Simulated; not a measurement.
# Pt4Gd2Sn2, PBE: a self-consistent calculation at fixed positions

Program: an electronic-structure code (development build), plane waves with its own PAW datasets. The cell is strained, with displaced atoms. It was generated, and needn't be a real material.

## Input

Lengths are in Å, energies in eV and positions fractional. Keys for the starting density, mixing and convergence are left out.

```yaml
crystal:
  lattice:
    - [2.304897, 4.047895, 0.029712]
    - [-2.348422, 4.073024, -0.01241]
    - [0.084272, 0.019986, 8.833065]
  atoms:
    - { symbol: Pt, position: [0.356406, 0.316018, 0.57961] }
    - { symbol: Pt, position: [0.6654, 0.678376, 0.092464] }
    - { symbol: Pt, position: [0.335771, 0.325194, 0.914062] }
    - { symbol: Pt, position: [0.670246, 0.662016, 0.399858] }
    - { symbol: Gd, position: [0.327696, 0.32805, 0.257093] }
    - { symbol: Gd, position: [0.669008, 0.648691, 0.745662] }
    - { symbol: Sn, position: [0.97739, 0.020405, 0.003807] }
    - { symbol: Sn, position: [0.968059, 0.016777, 0.511445] }
kpoints:
  mp_grid: { grid: [5, 5, 2], shift: [0.0, 0.5, 0.5] }
magnetization:
  spin_polarized: false
scf:
  occupations: { method: fermi_dirac }
  lower_state_search: "off"
hamiltonian:
  pseudopotentials: { kind: paw }
  xc: pbe
basis:
  ecutwfc: 420
```

## Result

- Free energy: -80797.6448 eV per cell, -10099.7056 eV per atom (its zero depends on the PAW datasets)
- Energy extrapolated to zero smearing: -80796.7716 eV per cell
- Valence electrons: 136
- k-points at the start of the run: 25
- Spin: not polarised

Electrons near each atom are the smooth valence density's integral over a sphere (radii in Å: Pt 1.40, Gd 1.40, Sn 1.40). The spheres may overlap, only waves up to 11 Å⁻¹ are summed, and the values aren't ionic charges.

| Atom | Electrons |
|---|---|
| Pt 1 | 17.07 |
| Pt 2 | 17.01 |
| Pt 3 | 16.98 |
| Pt 4 | 17.02 |
| Gd 5 | 15.92 |
| Gd 6 | 15.87 |
| Sn 7 | 12.31 |
| Sn 8 | 12.37 |

Long-wave Fourier components of the smooth valence density, as the integral over the cell of the density times exp(-iG·r), in electrons:

| h k l | d, Å | Re | Im |
|---|---|---|---|
| 0 0 1 | 8.832 | -1.04 | -1.81 |
| 0 0 2 | 4.416 | 18.1 | -0.49 |
| 1 1 0 | 4.060 | -20.3 | 0.47 |
| 0 1 0 | 4.056 | -18.5 | -4.11 |
| 1 0 0 | 4.018 | -21.3 | 4.59 |
| 0 1 -1 | 3.705 | -2.85 | 0.84 |
| 1 1 1 | 3.696 | -3.03 | 2.09 |
| 1 0 1 | 3.683 | 2.91 | -0.63 |
| 1 1 -1 | 3.683 | 1.23 | -4.95 |
| 0 1 1 | 3.666 | 4.35 | 1.81 |
| 1 0 -1 | 3.632 | -0.07 | -1.01 |
| 0 1 -2 | 3.008 | 17.5 | -0.86 |
| 1 0 2 | 2.999 | 18.1 | -0.35 |
| 1 1 2 | 2.996 | 16.3 | 2.56 |

This state isn't known to be the ground state. Spin polarisation was switched off, and a magnetic state may lie much lower.
